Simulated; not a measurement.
# Cu2N2, PBE: a self-consistent calculation at fixed positions

Program: an electronic-structure code (development build), plane waves with its own PAW datasets. The cell is a known structure type with other elements put in, at an estimated volume. It was generated, and needn't be a real material.

## Input

Lengths are in Å, energies in eV and positions fractional. Keys for the starting density, mixing and convergence are left out.

```yaml
crystal:
  lattice:
    - [0.0, 2.06848498, 2.06848498]
    - [4.13696996, 0.0, 4.13696996]
    - [2.06848498, 2.06848498, 0.0]
  atoms:
    - { symbol: Cu, position: [0.0, 0.0, 0.0] }
    - { symbol: Cu, position: [0.0, 0.5, 0.0] }
    - { symbol: "N", position: [0.5, 0.25, 0.5] }
    - { symbol: "N", position: [0.5, 0.75, 0.5] }
kpoints:
  mp_grid: { grid: [7, 4, 7], shift: [0.5, 0.5, 0.5] }
magnetization:
  spin_polarized: false
scf:
  occupations: { method: fermi_dirac }
hamiltonian:
  pseudopotentials: { kind: paw }
  xc: pbe
basis:
  ecutwfc: 420
```

## Result

- Free energy: -14014.1979 eV per cell, -3503.5495 eV per atom (its zero depends on the PAW datasets)
- Energy extrapolated to zero smearing: -14014.1608 eV per cell
- Valence electrons: 48
- k-points at the start of the run: 56
- Spin: not polarised

Electrons near each atom are the smooth valence density's integral over a sphere (radii in Å: Cu 1.40, N 1.02). The spheres may overlap, only waves up to 11 Å⁻¹ are summed, and the values aren't ionic charges.

| Atom | Electrons |
|---|---|
| Cu 1 | 19.21 |
| Cu 2 | 19.21 |
| N 3 | 4.80 |
| N 4 | 4.80 |

Long-wave Fourier components of the smooth valence density, as its integral over the cell times exp(-iG·r), in electrons:

| h k l | d, Å | Re | Im |
|---|---|---|---|
| 0 0 1 | 2.389 | 20.3 | 0.00 |
| 0 2 0 | 2.389 | 20.3 | 0.00 |
| 1 0 0 | 2.389 | 20.3 | 0.00 |
| 1 2 1 | 2.389 | 20.3 | 0.00 |
| 0 2 1 | 2.068 | 27.5 | 0.00 |
| 1 0 1 | 2.068 | 27.5 | 0.00 |
| 1 2 0 | 2.068 | 27.5 | 0.00 |
| 0 2 -1 | 1.463 | 18.5 | 0.00 |
| 1 0 -1 | 1.463 | 18.5 | 0.00 |
| 1 2 2 | 1.463 | 18.5 | 0.00 |
| 1 4 1 | 1.463 | 18.5 | 0.00 |
| 1 -2 0 | 1.463 | 18.5 | 0.00 |
| 2 2 1 | 1.463 | 18.5 | 0.00 |
| 0 2 2 | 1.247 | 12.2 | 0.00 |

This state isn't known to be the ground state.
